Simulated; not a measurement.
# Sb3Se3As, r2SCANh: a self-consistent calculation at fixed positions

Program: an electronic-structure code (development build), plane waves with its own PAW datasets. The cell is a crystal's, with a point defect. It was generated, and needn't be a real material.

## Input

Lengths are in Å, energies in eV and positions fractional. Keys for the starting density, mixing and convergence are left out.

```yaml
crystal:
  lattice:
    - [4.935721, 2.722043, 2.459786]
    - [-5.01229, 2.906809, 2.396958]
    - [0.121727, -5.695169, 2.508266]
  atoms:
    - { symbol: Sb, position: [0.238796, 0.204664, 0.591447] }
    - { symbol: Sb, position: [0.58384, 0.208315, 0.194597] }
    - { symbol: Se, position: [0.216925, 0.602043, 0.211041] }
    - { symbol: Se, position: [0.661017, 0.626302, 0.026871] }
    - { symbol: Se, position: [0.025125, 0.665034, 0.638379] }
    - { symbol: Sb, position: [0.646633, 0.047901, 0.65676] }
    - { symbol: As, position: [0.760723, 0.757626, 0.772001] }
kpoints:
  mp_grid: { grid: [2, 2, 2], shift: [0, 0, 0] }
magnetization:
  spin_polarized: false
scf:
  occupations: { method: fermi_dirac }
hamiltonian:
  pseudopotentials: { kind: paw }
  xc: r2scanh
basis:
  ecutwfc: 500
```

## Result

The hybrid ran on the mesh above. Its free energy and density were then corrected to a 3×3×3 mesh, by adding the change that an r2SCAN run showed between the two meshes.

- Free energy: -40789.3051 eV per cell, -5827.0436 eV per atom (its zero depends on the PAW datasets)
- Valence electrons: 108
- k-points at the start of the run: 8
- Spin: not polarised

Electrons near each atom are the smooth valence density's integral over a sphere (radii in Å: Sb 1.40, Se 1.40, As 1.40). The spheres may overlap, only waves up to 11 Å⁻¹ are summed, and the values aren't ionic charges.

| Atom | Electrons |
|---|---|
| Sb 1 | 12.77 |
| Sb 2 | 12.76 |
| Se 3 | 14.69 |
| Se 4 | 15.12 |
| Se 5 | 15.08 |
| Sb 6 | 13.08 |
| As 7 | 14.75 |

Long-wave Fourier components of the smooth valence density, as its integral over the cell times exp(-iG·r), in electrons:

| h k l | d, Å | Re | Im |
|---|---|---|---|
| 0 0 1 | 5.617 | -3.04 | 13.0 |
| 0 1 0 | 5.574 | -9.12 | 16.0 |
| 1 0 0 | 5.554 | -7.12 | 12.6 |
| 0 1 -1 | 5.006 | -2.09 | -2.66 |
| 1 -1 0 | 4.971 | 0.36 | -8.58 |
| 1 0 -1 | 4.848 | 2.61 | 4.18 |
| 1 -1 1 | 3.787 | 14.2 | 19.1 |
| 1 -1 -1 | 3.662 | 5.53 | -15.8 |
| 1 1 -1 | 3.654 | 8.63 | 14.4 |
| 1 0 1 | 3.417 | -28.4 | 26.7 |
| 0 1 1 | 3.374 | -24.3 | 24.4 |
| 1 1 0 | 3.357 | -22.5 | 26.3 |
| 0 1 -2 | 3.001 | 0.34 | -6.09 |
| 0 2 -1 | 2.981 | 5.11 | 5.86 |

This state isn't known to be the ground state.
